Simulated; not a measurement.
# CdCl2, r2SCAN: a self-consistent calculation at fixed positions

Program: an electronic-structure code (development build), plane waves with its own PAW datasets. The cell is a known structure type with other elements put in, at an estimated volume. It was generated, and needn't be a real material.

## Input

Lengths are in Å, energies in eV and positions fractional. Keys for the starting density, mixing and convergence are left out.

```yaml
crystal:
  lattice:
    - [1.88181, 3.259391, 0.0]
    - [-1.88181, 3.259391, 0.0]
    - [0.0, -2.172924, 5.929685]
  atoms:
    - { symbol: Cd, position: [0.0, 0.0, 0.0] }
    - { symbol: Cl, position: [0.25, 0.25, 0.75] }
    - { symbol: Cl, position: [0.75, 0.75, 0.25] }
kpoints:
  mp_grid: { grid: [6, 6, 3], shift: [0.5, 0.5, 0.5] }
magnetization:
  spin_polarized: false
scf:
  occupations: { method: fermi_dirac }
  lower_state_search: "off"
hamiltonian:
  pseudopotentials: { kind: paw }
  xc: r2scan
basis:
  ecutwfc: 500
```

## Result

- Free energy: -10439.3183 eV per cell, -3479.7728 eV per atom (its zero depends on the PAW datasets)
- Energy extrapolated to zero smearing: -10439.3183 eV per cell
- Valence electrons: 34
- k-points at the start of the run: 33
- Spin: not polarised

Electrons near each atom are the smooth valence density's integral over a sphere (radii in Å: Cd 1.40, Cl 1.28). The spheres may overlap, only waves up to 11 Å⁻¹ are summed, and the values aren't ionic charges.

| Atom | Electrons |
|---|---|
| Cd 1 | 18.59 |
| Cl 2 | 6.24 |
| Cl 3 | 6.24 |

Long-wave Fourier components of the smooth valence density, as its integral over the cell times exp(-iG·r), in electrons:

| h k l | d, Å | Re | Im |
|---|---|---|---|
| 0 0 1 | 5.930 | 17.6 | 0.00 |
| 0 1 0 | 3.206 | 14.0 | 0.00 |
| 1 1 -1 | 3.206 | 14.0 | 0.00 |
| 1 0 0 | 3.206 | 14.0 | 0.00 |
| 0 1 -1 | 3.060 | 6.38 | 0.00 |
| 1 1 0 | 3.060 | 6.38 | 0.00 |
| 1 0 -1 | 3.060 | 6.38 | 0.00 |
| 0 0 2 | 2.965 | 6.48 | 0.00 |
| 0 1 1 | 2.629 | 17.9 | 0.00 |
| 1 1 -2 | 2.629 | 17.9 | 0.00 |
| 1 0 1 | 2.629 | 17.9 | 0.00 |
| 0 1 -2 | 2.403 | 11.2 | 0.00 |
| 1 1 1 | 2.403 | 11.2 | 0.00 |
| 1 0 -2 | 2.403 | 11.2 | 0.00 |

This state isn't known to be the ground state.
